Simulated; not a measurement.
# Au2InSm, PBE: a self-consistent calculation at fixed positions

Program: an electronic-structure code (development build), plane waves with its own PAW datasets. The cell is strained, with displaced atoms. It was generated, and needn't be a real material.

## Input

Lengths are in Å, energies in eV and positions fractional. Keys for the starting density, mixing and convergence are left out.

```yaml
crystal:
  lattice:
    - [-0.02751, 3.408252, 3.412205]
    - [3.373932, -0.091242, 3.475937]
    - [3.441589, 3.539641, -0.1589]
  atoms:
    - { symbol: Au, position: [0.213286, 0.222222, 0.253765] }
    - { symbol: Au, position: [0.756978, 0.735427, 0.721377] }
    - { symbol: In, position: [0.9892, 0.016268, 0.971342] }
    - { symbol: Sm, position: [0.544871, 0.491462, 0.491309] }
kpoints:
  mp_grid: { grid: [5, 5, 4], shift: [0.0, 0.0, 0.0] }
magnetization:
  spin_polarized: false
scf:
  occupations: { method: fermi_dirac }
  lower_state_search: "off"
hamiltonian:
  pseudopotentials: { kind: paw }
  xc: pbe
basis:
  ecutwfc: 420
```

## Result

- Free energy: -40138.5849 eV per cell, -10034.6462 eV per atom (its zero depends on the PAW datasets)
- Energy extrapolated to zero smearing: -40138.1929 eV per cell
- Valence electrons: 67
- k-points at the start of the run: 51
- Spin: not polarised

Electrons near each atom are the smooth valence density's integral over a sphere (radii in Å: Au 1.40, In 1.40, Sm 1.40). The spheres may overlap, only waves up to 11 Å⁻¹ are summed, and the values aren't ionic charges.

| Atom | Electrons |
|---|---|
| Au 1 | 17.94 |
| Au 2 | 17.93 |
| In 3 | 11.49 |
| Sm 4 | 13.87 |

Long-wave Fourier components of the smooth valence density, as its integral over the cell times exp(-iG·r), in electrons:

| h k l | d, Å | Re | Im |
|---|---|---|---|
| 0 0 1 | 4.162 | -4.81 | 0.87 |
| 0 1 0 | 4.055 | -0.50 | -1.39 |
| 1 0 0 | 3.963 | 2.70 | 4.05 |
| 1 1 1 | 3.921 | -3.59 | 2.57 |
| 1 1 0 | 3.517 | -7.18 | -8.46 |
| 1 0 1 | 3.514 | -8.13 | -4.72 |
| 0 1 1 | 3.420 | -7.37 | -3.75 |
| 0 1 -1 | 2.568 | 33.3 | -0.71 |
| 1 0 -1 | 2.486 | 31.5 | -2.71 |
| 1 1 2 | 2.464 | 30.4 | 8.27 |
| 1 -1 0 | 2.439 | 31.1 | -1.94 |
| 1 2 1 | 2.420 | 29.5 | 7.31 |
| 2 1 1 | 2.411 | 28.6 | 5.37 |
| 1 1 -1 | 2.171 | 3.98 | 1.20 |

This state isn't known to be the ground state.
